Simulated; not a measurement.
# F6KAgCs2, a composed functional: a self-consistent calculation at fixed positions

Program: an electronic-structure code (development build), plane waves with its own PAW datasets. The cell matches entry 1509285 of the Crystallography Open Database, at 1.034 times its volume per atom.

## Input

Lengths are in Å, energies in eV and positions fractional. Keys for the starting density, mixing and convergence are left out.

```yaml
crystal:
  lattice:
    - [0.0, 4.63862223, 4.63862223]
    - [4.63862223, 0.0, 4.63862223]
    - [4.63862223, 4.63862223, 0.0]
  atoms:
    - { symbol: F, position: [0.77, 0.23, 0.23] }
    - { symbol: F, position: [0.23, 0.77, 0.23] }
    - { symbol: F, position: [0.23, 0.77, 0.77] }
    - { symbol: F, position: [0.77, 0.23, 0.77] }
    - { symbol: F, position: [0.23, 0.23, 0.77] }
    - { symbol: F, position: [0.77, 0.77, 0.23] }
    - { symbol: K, position: [0.5, 0.5, 0.5] }
    - { symbol: Ag, position: [0.0, 0.0, 0.0] }
    - { symbol: Cs, position: [0.25, 0.25, 0.25] }
    - { symbol: Cs, position: [0.75, 0.75, 0.75] }
kpoints:
  mp_grid: { grid: [4, 4, 4], shift: [0.0, 0.0, 0.0] }
magnetization:
  spin_polarized: false
scf:
  occupations: { method: fermi_dirac, width: 0.019 }
  lower_state_search: "off"
hamiltonian:
  pseudopotentials: { kind: paw }
  xc:
    exchange: { pbe: { weight: 1.0, kappa: 1.224, mu: 0.1853 } }
    correlation: pbesol
basis:
  ecutwfc: 420
```

## Result

- Free energy: -25268.0853 eV per cell, -2526.8085 eV per atom (its zero depends on the PAW datasets)
- Energy extrapolated to zero smearing: -25268.0711 eV per cell
- Valence electrons: 88
- k-points at the start of the run: 8
- Spin: not polarised

Electrons near each atom are the smooth valence density's integral over a sphere (radii in Å: F 0.96, K 1.40, Ag 1.40, Cs 1.40). The spheres may overlap, only waves up to 11 Å⁻¹ are summed, and the values aren't ionic charges.

| Atom | Electrons |
|---|---|
| F 1 | 6.64 |
| F 2 | 6.64 |
| F 3 | 6.64 |
| F 4 | 6.64 |
| F 5 | 6.64 |
| F 6 | 6.64 |
| K 7 | 7.93 |
| Ag 8 | 17.98 |
| Cs 9 | 6.70 |
| Cs 10 | 6.70 |

Long-wave Fourier components of the smooth valence density, as its integral over the cell times exp(-iG·r), in electrons:

| h k l | d, Å | Re | Im |
|---|---|---|---|
| 0 0 1 | 5.356 | 14.0 | 0.00 |
| 0 1 0 | 5.356 | 14.0 | 0.00 |
| 1 0 0 | 5.356 | 14.0 | 0.00 |
| 1 1 1 | 5.356 | 14.0 | 0.00 |
| 0 1 1 | 4.639 | 24.6 | 0.00 |
| 1 0 1 | 4.639 | 24.6 | 0.00 |
| 1 1 0 | 4.639 | 24.6 | 0.00 |
| 1 2 1 | 3.280 | 14.9 | 0.00 |
| 2 1 1 | 3.280 | 14.9 | 0.00 |
| 0 1 -1 | 3.280 | 14.9 | 0.00 |
| 1 0 -1 | 3.280 | 14.9 | 0.00 |
| 1 1 2 | 3.280 | 14.9 | 0.00 |
| 1 -1 0 | 3.280 | 14.9 | 0.00 |
| 0 1 2 | 2.797 | 5.81 | 0.00 |

This state isn't known to be the ground state.
